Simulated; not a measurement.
# BPd3Nd, PBE: a self-consistent calculation at fixed positions

Program: an electronic-structure code (development build), plane waves with its own PAW datasets. The cell matches entry 1511260 of the Crystallography Open Database, at 1.015 times its volume per atom.

## Input

Lengths are in Å, energies in eV and positions fractional. Keys for the starting density, mixing and convergence are left out.

```yaml
crystal:
  lattice:
    - [4.207655, 0.0, 0.0]
    - [0.0, 4.207655, 0.0]
    - [0.0, 0.0, 4.207655]
  atoms:
    - { symbol: B, position: [0.5, 0.5, 0.5] }
    - { symbol: Pd, position: [0.0, 0.5, 0.5] }
    - { symbol: Pd, position: [0.5, 0.0, 0.5] }
    - { symbol: Pd, position: [0.5, 0.5, 0.0] }
    - { symbol: Nd, position: [0.0, 0.0, 0.0] }
kpoints:
  mp_grid: { grid: [4, 4, 4], shift: [0.0, 0.0, 0.0] }
magnetization:
  spin_polarized: false
scf:
  occupations: { method: gaussian, width: 0.1911 }
  lower_state_search: "off"
hamiltonian:
  pseudopotentials: { kind: paw }
  xc: pbe
basis:
  ecutwfc: 420
```

## Result

- Free energy: -28405.9531 eV per cell, -5681.1906 eV per atom (its zero depends on the PAW datasets)
- Energy extrapolated to zero smearing: -28405.7604 eV per cell
- Valence electrons: 71
- k-points at the start of the run: 10
- Spin: not polarised

Electrons near each atom are the smooth valence density's integral over a sphere (radii in Å: B 1.15, Pd 1.40, Nd 1.40). The spheres may overlap, only waves up to 11 Å⁻¹ are summed, and the values aren't ionic charges.

| Atom | Electrons |
|---|---|
| B 1 | 3.29 |
| Pd 2 | 17.62 |
| Pd 3 | 17.62 |
| Pd 4 | 17.62 |
| Nd 5 | 11.67 |

Long-wave Fourier components of the smooth valence density, as its integral over the cell times exp(-iG·r), in electrons:

| h k l | d, Å | Re | Im |
|---|---|---|---|
| 0 0 1 | 4.208 | -7.10 | 0.00 |
| 0 1 0 | 4.208 | -7.10 | 0.00 |
| 1 0 0 | 4.208 | -7.10 | 0.00 |
| 0 1 1 | 2.975 | -3.78 | 0.00 |
| 0 1 -1 | 2.975 | -3.78 | 0.00 |
| 1 0 1 | 2.975 | -3.78 | 0.00 |
| 1 0 -1 | 2.975 | -3.78 | 0.00 |
| 1 1 0 | 2.975 | -3.78 | 0.00 |
| 1 -1 0 | 2.975 | -3.78 | 0.00 |
| 1 1 1 | 2.429 | 32.4 | 0.00 |
| 1 1 -1 | 2.429 | 32.4 | 0.00 |
| 1 -1 1 | 2.429 | 32.4 | 0.00 |
| 1 -1 -1 | 2.429 | 32.4 | 0.00 |
| 0 0 2 | 2.104 | 27.9 | 0.00 |

This state isn't known to be the ground state.
